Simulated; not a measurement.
# STl2, B3LYP5: a self-consistent calculation at fixed positions

Program: an electronic-structure code (development build), plane waves with its own PAW datasets. The cell is a known structure type with other elements put in, then strained and with its atoms displaced. It was generated, and needn't be a real material.

## Input

Lengths are in Å, energies in eV and positions fractional. Keys for the starting density, mixing and convergence are left out.

```yaml
crystal:
  lattice:
    - [-0.01498, 3.84908, 3.707954]
    - [3.818576, -0.063803, 3.756777]
    - [3.657991, 3.737317, 0.096783]
  atoms:
    - { symbol: S, position: [0.060507, 0.965405, 0.960635] }
    - { symbol: Tl, position: [0.193276, 0.291127, 0.181465] }
    - { symbol: Tl, position: [0.803264, 0.735213, 0.742266] }
kpoints:
  mp_grid: { grid: [3, 2, 3], shift: [0, 0, 0] }
magnetization:
  spin_polarized: false
scf:
  occupations: { method: fermi_dirac }
hamiltonian:
  pseudopotentials: { kind: paw }
  xc: b3lyp5
basis:
  ecutwfc: 420
```

## Result

The hybrid ran on the mesh above. Its free energy and density were then corrected to a 4×4×4 mesh, by adding the change that a BLYP run showed between the two meshes.

- Free energy: -23806.2324 eV per cell, -7935.4108 eV per atom (its zero depends on the PAW datasets)
- Valence electrons: 32
- k-points at the start of the run: 10
- Spin: not polarised

Electrons near each atom are the smooth valence density's integral over a sphere (radii in Å: S 1.32, Tl 1.40). The spheres may overlap, only waves up to 11 Å⁻¹ are summed, and the values aren't ionic charges.

| Atom | Electrons |
|---|---|
| S 1 | 5.16 |
| Tl 2 | 11.18 |
| Tl 3 | 11.18 |

Long-wave Fourier components of the smooth valence density, as its integral over the cell times exp(-iG·r), in electrons:

| h k l | d, Å | Re | Im |
|---|---|---|---|
| 0 1 0 | 4.434 | 0.97 | 1.22 |
| 1 0 0 | 4.355 | 10.3 | -1.54 |
| 1 1 1 | 4.339 | -2.16 | -0.73 |
| 0 0 1 | 4.188 | 7.37 | 1.83 |
| 1 0 1 | 3.822 | -10.6 | -4.10 |
| 0 1 1 | 3.741 | -13.4 | -1.03 |
| 1 1 0 | 3.682 | -12.9 | 0.58 |
| 1 -1 0 | 2.738 | 12.6 | -0.22 |
| 1 2 1 | 2.678 | 13.9 | 1.64 |
| 2 1 1 | 2.670 | 11.0 | 1.05 |
| 0 1 -1 | 2.633 | 12.5 | -3.55 |
| 1 1 2 | 2.613 | 11.0 | 4.59 |
| 1 0 -1 | 2.573 | 12.7 | -3.68 |
| 2 0 1 | 2.322 | -6.29 | -2.66 |

This state isn't known to be the ground state.
